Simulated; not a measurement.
# Lu2Tl6, r2SCAN: a self-consistent calculation at fixed positions

Program: an electronic-structure code (development build), plane waves with its own PAW datasets. The cell is strained, with displaced atoms. It was generated, and needn't be a real material.

## Input

Lengths are in Å, energies in eV and positions fractional. Keys for the starting density, mixing and convergence are left out.

```yaml
crystal:
  lattice:
    - [9.391937, -0.146238, 0.176388]
    - [-0.073119, 4.874686, 0.064574]
    - [0.088194, 0.064574, 4.711268]
  atoms:
    - { symbol: Lu, position: [0.958841, 0.065938, 0.984598] }
    - { symbol: Lu, position: [0.451105, 0.000102, 0.961699] }
    - { symbol: Tl, position: [0.999535, 0.546265, 0.444509] }
    - { symbol: Tl, position: [0.483518, 0.478027, 0.54507] }
    - { symbol: Tl, position: [0.248563, 0.006966, 0.596519] }
    - { symbol: Tl, position: [0.744667, 0.032074, 0.577316] }
    - { symbol: Tl, position: [0.245504, 0.461298, 0.053218] }
    - { symbol: Tl, position: [0.734667, 0.421741, 0.93823] }
kpoints:
  mp_grid: { grid: [2, 4, 4], shift: [0.0, 0.5, 0.5] }
magnetization:
  spin_polarized: false
scf:
  occupations: { method: fermi_dirac, width: 0.0132 }
  lower_state_search: "off"
hamiltonian:
  pseudopotentials: { kind: paw }
  xc: r2scan
basis:
  ecutwfc: 500
```

## Result

- Free energy: -98237.3696 eV per cell, -12279.6712 eV per atom (its zero depends on the PAW datasets)
- Energy extrapolated to zero smearing: -98237.3689 eV per cell
- Valence electrons: 128
- k-points at the start of the run: 16
- Spin: not polarised

Electrons near each atom are the smooth valence density's integral over a sphere (radii in Å: Lu 1.40, Tl 1.40). The spheres may overlap, only waves up to 11 Å⁻¹ are summed, and the values aren't ionic charges.

| Atom | Electrons |
|---|---|
| Lu 1 | 22.81 |
| Lu 2 | 22.88 |
| Tl 3 | 11.34 |
| Tl 4 | 11.37 |
| Tl 5 | 11.46 |
| Tl 6 | 11.47 |
| Tl 7 | 11.40 |
| Tl 8 | 11.47 |

Long-wave Fourier components of the smooth valence density, as its integral over the cell times exp(-iG·r), in electrons:

| h k l | d, Å | Re | Im |
|---|---|---|---|
| 1 0 0 | 9.384 | -0.73 | -2.38 |
| 0 1 0 | 4.872 | 22.2 | -16.6 |
| 0 0 1 | 4.707 | 23.9 | 17.1 |
| 2 0 0 | 4.692 | 15.5 | 21.2 |
| 1 -1 0 | 4.380 | -6.43 | 3.75 |
| 1 0 1 | 4.273 | -3.79 | -9.71 |
| 1 1 0 | 4.269 | 4.69 | -3.31 |
| 1 0 -1 | 4.145 | 4.71 | 8.14 |
| 2 -1 0 | 3.433 | 10.2 | 16.2 |
| 0 1 1 | 3.433 | 25.6 | 2.39 |
| 2 0 1 | 3.388 | 11.1 | 12.6 |
| 0 1 -1 | 3.339 | 18.5 | -26.1 |
| 2 1 0 | 3.328 | 16.1 | 20.2 |
| 2 0 -1 | 3.262 | 17.3 | 19.7 |

This state isn't known to be the ground state.
